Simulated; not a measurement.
# Cd2H4O4, LC-ωPBE: a self-consistent calculation at fixed positions

Program: an electronic-structure code (development build), plane waves with its own PAW datasets. The cell is strained, with displaced atoms. It was generated, and needn't be a real material.

## Input

Lengths are in Å, energies in eV and positions fractional. Keys for the starting density, mixing and convergence are left out.

```yaml
crystal:
  lattice:
    - [-0.026338, -0.01696, 3.360103]
    - [5.529911, 0.015293, 0.102906]
    - [2.765588, 5.015712, 1.706395]
  atoms:
    - { symbol: Cd, position: [0.851078, 0.853545, 0.292975] }
    - { symbol: Cd, position: [0.143389, 0.15425, 0.712269] }
    - { symbol: H, position: [0.133313, 0.660674, 0.69056] }
    - { symbol: H, position: [0.829036, 0.370744, 0.322115] }
    - { symbol: H, position: [0.830371, 0.492731, 0.003417] }
    - { symbol: O, position: [0.478785, 0.121805, 0.98821] }
    - { symbol: O, position: [0.196284, 0.602964, 0.563817] }
    - { symbol: O, position: [0.789615, 0.153113, 0.441057] }
    - { symbol: H, position: [0.262454, 0.679729, 0.986148] }
    - { symbol: O, position: [0.933675, 0.669831, 0.01088] }
kpoints:
  mp_grid: { grid: [4, 2, 2], shift: [0, 0, 0] }
magnetization:
  spin_polarized: false
scf:
  occupations: { method: gaussian, width: 0.1537 }
hamiltonian:
  pseudopotentials: { kind: paw }
  xc: lc_wpbe
basis:
  ecutwfc: 420
```

## Result

The hybrid ran on the mesh above. Its free energy and density were then corrected to a 6×4×4 mesh, by adding the change that a PBE run showed between the two meshes.

- Free energy: -18840.6474 eV per cell, -1884.0647 eV per atom (its zero depends on the PAW datasets)
- Valence electrons: 68
- k-points at the start of the run: 12
- Spin: not polarised

Electrons near each atom are the smooth valence density's integral over a sphere (radii in Å: Cd 1.40, H 0.66, O 0.95). The spheres may overlap, only waves up to 11 Å⁻¹ are summed, and the values aren't ionic charges.

| Atom | Electrons |
|---|---|
| Cd 1 | 18.77 |
| Cd 2 | 18.81 |
| H 3 | 1.19 |
| H 4 | 0.88 |
| H 5 | 0.80 |
| O 6 | 5.62 |
| O 7 | 5.93 |
| O 8 | 5.79 |
| H 9 | 0.80 |
| O 10 | 5.89 |

Long-wave Fourier components of the smooth valence density, as its integral over the cell times exp(-iG·r), in electrons:

| h k l | d, Å | Re | Im |
|---|---|---|---|
| 0 0 1 | 5.016 | -6.94 | 0.42 |
| 0 1 1 | 4.855 | 19.9 | -0.68 |
| 0 1 0 | 4.832 | 18.1 | -0.29 |
| 1 0 0 | 3.196 | 20.1 | 1.64 |
| 1 0 1 | 3.176 | 18.6 | 0.63 |
| 1 1 1 | 2.885 | 12.1 | -1.73 |
| 0 1 2 | 2.869 | -17.6 | 6.53 |
| 1 -1 0 | 2.858 | 14.7 | -1.39 |
| 0 1 -1 | 2.855 | -20.1 | 4.12 |
| 0 2 1 | 2.765 | 25.0 | -1.10 |
| 0 0 2 | 2.508 | -7.01 | 0.60 |
| 1 1 0 | 2.507 | -7.84 | 9.77 |
| 1 -1 -1 | 2.495 | -2.98 | -11.5 |
| 1 1 2 | 2.495 | -5.39 | 9.92 |

This state isn't known to be the ground state.
